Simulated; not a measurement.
# PbO2Co3Yb, r2SCAN: a self-consistent calculation at fixed positions

Program: an electronic-structure code (development build), plane waves with its own PAW datasets. The cell is a stack of two films. It was generated, and needn't be a real material.

## Input

Lengths are in Å, energies in eV and positions fractional. Keys for the starting density, mixing and convergence are left out.

```yaml
crystal:
  lattice:
    - [3.910088, 0.001984, -0.01198]
    - [0.001984, 3.891208, 0.009789]
    - [-0.022609, 0.018475, 7.277062]
  atoms:
    - { symbol: Pb, position: [0.991895, 0.565364, 0.169793] }
    - { symbol: O, position: [0.474256, 0.015413, 0.539335] }
    - { symbol: Co, position: [0.999635, 0.051931, 0.546493], spin: 3.0 }
    - { symbol: Co, position: [0.496466, 0.52452, 0.523379], spin: 3.0 }
    - { symbol: Co, position: [0.512403, 0.0456, 0.168064], spin: -3.0 }
    - { symbol: Yb, position: [0.922557, 0.260007, 0.857144], spin: -1.0 }
    - { symbol: O, position: [0.430991, 0.77181, 0.849985] }
kpoints:
  mp_grid: { grid: [5, 5, 3], shift: [0.5, 0.5, 0.0] }
magnetization:
  spin_polarized: true
scf:
  occupations: { method: fermi_dirac }
hamiltonian:
  pseudopotentials: { kind: paw }
  xc: r2scan
basis:
  ecutwfc: 500
```

## Result

- Free energy: -42254.4927 eV per cell, -6036.3561 eV per atom (its zero depends on the PAW datasets)
- Energy extrapolated to zero smearing: -42254.4072 eV per cell
- Valence electrons: 101
- k-points at the start of the run: 38
- Spin: collinear
- Total spin moment of the cell: about 1.7 μB

Electrons near each atom are the smooth valence density's integral over a sphere (radii in Å: Pb 1.40, O 0.95, Co 1.39, Yb 1.40). The spheres may overlap, only waves up to 11 Å⁻¹ are summed, and the values aren't ionic charges. The spin moments are the program's own, from other spheres that don't overlap.

| Atom | Electrons | Spin moment, μB |
|---|---|---|
| Pb 1 | 12.22 | -0.02 |
| O 2 | 5.74 | 0.05 |
| Co 3 | 16.72 | 1.59 |
| Co 4 | 16.52 | 1.86 |
| Co 5 | 16.19 | -1.97 |
| Yb 6 | 22.16 | 0.20 |
| O 7 | 5.49 | -0.01 |

Long-wave Fourier components of the smooth valence density, as its integral over the cell times exp(-iG·r), in electrons:

| h k l | d, Å | Re | Im |
|---|---|---|---|
| 0 0 1 | 7.277 | -5.63 | 5.56 |
| 1 0 0 | 3.910 | 2.45 | 7.11 |
| 0 1 0 | 3.891 | 8.71 | -16.7 |
| 0 0 2 | 3.638 | 11.4 | -10.7 |
| 1 0 -1 | 3.453 | 12.9 | -7.85 |
| 0 1 1 | 3.439 | 9.23 | -7.61 |
| 1 0 1 | 3.436 | 6.28 | 19.3 |
| 0 1 -1 | 3.424 | -12.0 | -4.11 |
| 1 1 0 | 2.760 | 9.18 | -17.4 |
| 1 -1 0 | 2.757 | -9.19 | 16.4 |
| 1 0 -2 | 2.672 | 0.33 | -15.3 |
| 0 1 2 | 2.664 | 7.37 | -9.08 |
| 1 0 2 | 2.655 | -8.67 | 10.3 |
| 0 1 -2 | 2.651 | -9.38 | 10.3 |

This state isn't known to be the ground state.
